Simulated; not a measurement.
# Ge4LiFe6, PBE: a self-consistent calculation at fixed positions

Program: an electronic-structure code (development build), plane waves with its own PAW datasets. The cell is strained, with displaced atoms. It was generated, and needn't be a real material.

## Input

Lengths are in Å, energies in eV and positions fractional. Keys for the starting density, mixing and convergence are left out.

```yaml
crystal:
  lattice:
    - [5.112914, 0.02004, -0.123192]
    - [-2.539101, 4.311047, 0.004248]
    - [-0.171593, -2.966726, 6.688866]
  atoms:
    - { symbol: Ge, position: [0.333428, 0.668831, 0.988298] }
    - { symbol: Ge, position: [0.655819, 0.323378, 0.998898] }
    - { symbol: Li, position: [0.006173, 0.013097, 0.00189] }
    - { symbol: Fe, position: [0.607426, 0.703402, 0.309703] }
    - { symbol: Fe, position: [0.603567, 0.210248, 0.314516] }
    - { symbol: Fe, position: [0.115322, 0.713133, 0.310219] }
    - { symbol: Fe, position: [0.396323, 0.292606, 0.684238] }
    - { symbol: Fe, position: [0.905508, 0.293261, 0.69485] }
    - { symbol: Fe, position: [0.392234, 0.779628, 0.693703] }
    - { symbol: Ge, position: [0.128111, 0.249566, 0.377017] }
    - { symbol: Ge, position: [0.878627, 0.745567, 0.620833] }
kpoints:
  mp_grid: { grid: [4, 5, 3], shift: [0.0, 0.0, 0.0] }
magnetization:
  spin_polarized: false
scf:
  occupations: { method: fermi_dirac }
  lower_state_search: "off"
hamiltonian:
  pseudopotentials: { kind: paw }
  xc: pbe
basis:
  ecutwfc: 420
```

## Result

- Free energy: -44267.0367 eV per cell, -4024.2761 eV per atom (its zero depends on the PAW datasets)
- Energy extrapolated to zero smearing: -44266.6360 eV per cell
- Valence electrons: 155
- k-points at the start of the run: 31
- Spin: not polarised

Electrons near each atom are the smooth valence density's integral over a sphere (radii in Å: Ge 1.40, Li 1.40, Fe 1.40). The spheres may overlap, only waves up to 11 Å⁻¹ are summed, and the values aren't ionic charges.

| Atom | Electrons |
|---|---|
| Ge 1 | 13.18 |
| Ge 2 | 13.11 |
| Li 3 | 2.79 |
| Fe 4 | 15.95 |
| Fe 5 | 15.96 |
| Fe 6 | 15.91 |
| Fe 7 | 16.00 |
| Fe 8 | 15.97 |
| Fe 9 | 16.04 |
| Ge 10 | 13.28 |
| Ge 11 | 13.28 |

Long-wave Fourier components of the smooth valence density, as its integral over the cell times exp(-iG·r), in electrons:

| h k l | d, Å | Re | Im |
|---|---|---|---|
| 0 0 1 | 6.643 | -23.2 | 1.11 |
| 1 -1 0 | 4.307 | -13.6 | 0.25 |
| 1 0 0 | 4.258 | -14.8 | -2.26 |
| 0 1 -1 | 4.245 | -12.5 | 1.64 |
| 1 0 -1 | 4.117 | -17.5 | -0.42 |
| 1 -1 1 | 3.972 | -19.3 | 0.28 |
| 0 1 0 | 3.926 | -16.5 | -0.22 |
| 1 -1 -1 | 3.338 | -6.87 | 1.77 |
| 0 0 2 | 3.322 | -29.8 | 2.45 |
| 0 1 -2 | 3.307 | -5.43 | -1.67 |
| 1 0 1 | 3.216 | -7.07 | 1.00 |
| 1 0 -2 | 3.041 | 0.10 | 2.10 |
| 1 -1 2 | 2.909 | 0.71 | -4.26 |
| 0 1 1 | 2.892 | 1.90 | -1.31 |

This state isn't known to be the ground state.
